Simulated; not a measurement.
# Si7C7, PBE: a self-consistent calculation at fixed positions

Program: an electronic-structure code (development build), plane waves with its own PAW datasets. The cell matches entry 9000028 of the Crystallography Open Database, at 1.042 times its volume per atom.

## Input

Lengths are in Å, energies in eV and positions fractional. Keys for the starting density, mixing and convergence are left out.

```yaml
crystal:
  lattice:
    - [3.115175, 0.0, 0.0]
    - [-1.557587, 0.899275, 17.834785]
    - [1.557587, -2.697824, 0.0]
  atoms:
    - { symbol: Si, position: [0.0, 0.0, 0.0] }
    - { symbol: Si, position: [0.191, 0.573, 0.191] }
    - { symbol: Si, position: [0.286, 0.858, 0.286] }
    - { symbol: Si, position: [0.429, 0.287, 0.429] }
    - { symbol: Si, position: [0.571, 0.713, 0.571] }
    - { symbol: Si, position: [0.714, 0.142, 0.714] }
    - { symbol: Si, position: [0.81, 0.43, 0.81] }
    - { symbol: C, position: [0.036, 0.108, 0.036] }
    - { symbol: C, position: [0.226, 0.678, 0.226] }
    - { symbol: C, position: [0.321, 0.963, 0.321] }
    - { symbol: C, position: [0.464, 0.392, 0.464] }
    - { symbol: C, position: [0.607, 0.821, 0.607] }
    - { symbol: C, position: [0.75, 0.25, 0.75] }
    - { symbol: C, position: [0.845, 0.535, 0.845] }
kpoints:
  mp_grid: { grid: [7, 1, 7], shift: [0.0, 0.0, 0.0] }
magnetization:
  spin_polarized: false
scf:
  occupations: { method: fermi_dirac }
  lower_state_search: "off"
hamiltonian:
  pseudopotentials: { kind: paw }
  xc: pbe
basis:
  ecutwfc: 420
```

## Result

- Free energy: -6209.9921 eV per cell, -443.5709 eV per atom (its zero depends on the PAW datasets)
- Energy extrapolated to zero smearing: -6209.9921 eV per cell
- Valence electrons: 56
- k-points at the start of the run: 16
- Spin: not polarised

Electrons near each atom are the smooth valence density's integral over a sphere (radii in Å: Si 1.40, C 1.06). The spheres may overlap, only waves up to 11 Å⁻¹ are summed, and the values aren't ionic charges.

| Atom | Electrons |
|---|---|
| Si 1 | 4.34 |
| Si 2 | 4.39 |
| Si 3 | 4.41 |
| Si 4 | 4.41 |
| Si 5 | 4.38 |
| Si 6 | 4.40 |
| Si 7 | 4.38 |
| C 8 | 4.20 |
| C 9 | 4.23 |
| C 10 | 4.20 |
| C 11 | 4.19 |
| C 12 | 4.17 |
| C 13 | 4.17 |
| C 14 | 4.19 |

Long-wave Fourier components of the smooth valence density, as its integral over the cell times exp(-iG·r), in electrons:

| h k l | d, Å | Re | Im |
|---|---|---|---|
| 0 1 0 | 17.835 | -0.06 | 0.04 |
| 0 2 0 | 8.917 | 0.02 | 0.00 |
| 0 3 0 | 5.945 | 0.06 | 0.14 |
| 0 4 0 | 4.459 | -0.26 | 0.11 |
| 0 5 0 | 3.567 | -0.20 | 0.05 |
| 0 6 0 | 2.973 | 0.10 | 0.22 |
| 1 0 0 | 2.694 | -1.52 | 0.23 |
| 1 -1 1 | 2.694 | -1.52 | -0.23 |
| 0 0 1 | 2.694 | -1.52 | 0.23 |
| 1 -1 0 | 2.684 | -2.82 | -1.00 |
| 1 0 1 | 2.684 | -2.82 | 1.00 |
| 0 1 -1 | 2.684 | -2.82 | 1.00 |
| 1 1 0 | 2.645 | 4.03 | -3.39 |
| 1 -2 1 | 2.645 | 4.03 | 3.39 |

This state isn't known to be the ground state.
